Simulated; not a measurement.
# Zn2Te2N4H8, r2SCAN: a self-consistent calculation at fixed positions

Program: an electronic-structure code (development build), plane waves with its own PAW datasets. The cell is strained, with displaced atoms. It was generated, and needn't be a real material.

## Input

Lengths are in Å, energies in eV and positions fractional. Keys for the starting density, mixing and convergence are left out.

```yaml
crystal:
  lattice:
    - [4.408438, 0.152281, -0.099261]
    - [0.249065, 6.590884, -0.227464]
    - [-1.352994, -0.278517, 7.537081]
  atoms:
    - { symbol: Zn, position: [0.766409, 0.95472, 0.548806] }
    - { symbol: Zn, position: [0.233282, 0.453963, 0.451675] }
    - { symbol: Te, position: [0.784642, 0.332139, 0.624585] }
    - { symbol: Te, position: [0.222306, 0.830244, 0.372291] }
    - { symbol: "N", position: [0.822057, 0.830149, 0.815059] }
    - { symbol: "N", position: [0.163852, 0.338723, 0.184513] }
    - { symbol: H, position: [0.814707, 0.690618, 0.807362] }
    - { symbol: H, position: [0.181528, 0.184911, 0.192115] }
    - { symbol: H, position: [0.051076, 0.86867, 0.877971] }
    - { symbol: H, position: [0.940593, 0.365657, 0.118474] }
    - { symbol: "N", position: [0.60274, 0.902862, 0.929562] }
    - { symbol: "N", position: [0.396867, 0.402913, 0.069454] }
    - { symbol: H, position: [0.596277, 0.041715, 0.917805] }
    - { symbol: H, position: [0.404582, 0.540291, 0.083761] }
    - { symbol: H, position: [0.745975, 0.878763, 0.056312] }
    - { symbol: H, position: [0.255164, 0.38206, 0.942515] }
kpoints:
  mp_grid: { grid: [4, 3, 3], shift: [0.0, 0.0, 0.0] }
magnetization:
  spin_polarized: false
scf:
  occupations: { method: gaussian, width: 0.0306 }
  lower_state_search: "off"
hamiltonian:
  pseudopotentials: { kind: paw }
  xc: r2scan
basis:
  ecutwfc: 500
```

## Result

- Free energy: -22309.8008 eV per cell, -1394.3625 eV per atom (its zero depends on the PAW datasets)
- Energy extrapolated to zero smearing: -22309.8008 eV per cell
- Valence electrons: 84
- k-points at the start of the run: 19
- Spin: not polarised

Electrons near each atom are the smooth valence density's integral over a sphere (radii in Å: Zn 1.40, Te 1.40, N 1.02, H 0.66). The spheres may overlap, only waves up to 11 Å⁻¹ are summed, and the values aren't ionic charges.

| Atom | Electrons |
|---|---|
| Zn 1 | 11.26 |
| Zn 2 | 11.26 |
| Te 3 | 14.23 |
| Te 4 | 14.24 |
| N 5 | 5.54 |
| N 6 | 5.34 |
| H 7 | 1.18 |
| H 8 | 0.96 |
| H 9 | 0.87 |
| H 10 | 0.95 |
| N 11 | 5.50 |
| N 12 | 5.36 |
| H 13 | 1.17 |
| H 14 | 1.20 |
| H 15 | 0.89 |
| H 16 | 0.91 |

Long-wave Fourier components of the smooth valence density, as its integral over the cell times exp(-iG·r), in electrons:

| h k l | d, Å | Re | Im |
|---|---|---|---|
| 0 0 1 | 7.493 | -24.4 | -0.11 |
| 0 1 0 | 6.569 | -0.30 | 0.19 |
| 0 1 -1 | 5.103 | -3.78 | -4.33 |
| 0 1 1 | 4.790 | 3.78 | 4.66 |
| 1 0 0 | 4.316 | 4.67 | 0.12 |
| 1 0 -1 | 4.102 | 22.1 | -0.03 |
| 0 0 2 | 3.746 | 15.5 | -0.02 |
| 1 1 0 | 3.709 | 3.43 | 14.7 |
| 1 1 -1 | 3.631 | -13.4 | -1.30 |
| 1 -1 0 | 3.513 | -4.10 | 15.6 |
| 1 0 1 | 3.459 | -37.4 | 0.00 |
| 0 1 -2 | 3.347 | 23.7 | -9.07 |
| 1 -1 -1 | 3.345 | 12.7 | -2.98 |
| 0 2 0 | 3.284 | 3.24 | 41.1 |

This state isn't known to be the ground state.
